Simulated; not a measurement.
# PdBr2, PBE: a self-consistent calculation at fixed positions

Program: an electronic-structure code (development build), plane waves with its own PAW datasets. The cell is a known structure type with other elements put in, at an estimated volume. It was generated, and needn't be a real material.

## Input

Lengths are in Å, energies in eV and positions fractional. Keys for the starting density, mixing and convergence are left out.

```yaml
crystal:
  lattice:
    - [1.99130006, 3.44903028, 0.0]
    - [-1.99130006, 3.44903028, 0.0]
    - [0.0, 0.0, 5.16546223]
  atoms:
    - { symbol: Pd, position: [0.0, 0.0, 0.0] }
    - { symbol: Br, position: [0.33333, 0.33334, 0.25] }
    - { symbol: Br, position: [0.66667, 0.66666, 0.75] }
kpoints:
  mp_grid: { grid: [5, 5, 4], shift: [0.0, 0.0, 0.5] }
magnetization:
  spin_polarized: false
scf:
  occupations: { method: fermi_dirac }
  lower_state_search: "off"
hamiltonian:
  pseudopotentials: { kind: paw }
  xc: pbe
basis:
  ecutwfc: 420
```

## Result

- Free energy: -12539.6776 eV per cell, -4179.8925 eV per atom (its zero depends on the PAW datasets)
- Energy extrapolated to zero smearing: -12539.6108 eV per cell
- Valence electrons: 32
- k-points at the start of the run: 14
- Spin: not polarised

Electrons near each atom are the smooth valence density's integral over a sphere (radii in Å: Pd 1.40, Br 1.40). The spheres may overlap, only waves up to 11 Å⁻¹ are summed, and the values aren't ionic charges.

| Atom | Electrons |
|---|---|
| Pd 1 | 17.14 |
| Br 2 | 6.04 |
| Br 3 | 6.04 |

Long-wave Fourier components of the smooth valence density, as the integral over the cell of the density times exp(-iG·r), in electrons:

| h k l | d, Å | Re | Im |
|---|---|---|---|
| 0 0 1 | 5.165 | 15.3 | 0.00 |
| 1 1 0 | 3.449 | 9.27 | 0.00 |
| 0 1 0 | 3.449 | 9.27 | 0.00 |
| 1 0 0 | 3.449 | 9.27 | 0.00 |
| 0 1 1 | 2.868 | 6.73 | 0.00 |
| 0 1 -1 | 2.868 | 15.6 | 0.00 |
| 1 0 1 | 2.868 | 6.73 | 0.00 |
| 1 0 -1 | 2.868 | 15.6 | 0.00 |
| 1 1 1 | 2.868 | 15.6 | 0.00 |
| 1 1 -1 | 2.868 | 6.73 | 0.00 |
| 0 0 2 | 2.583 | 6.20 | 0.00 |
| 0 1 2 | 2.067 | 8.66 | 0.00 |
| 0 1 -2 | 2.067 | 8.69 | 0.00 |
| 1 0 2 | 2.067 | 8.66 | 0.00 |

This state isn't known to be the ground state.
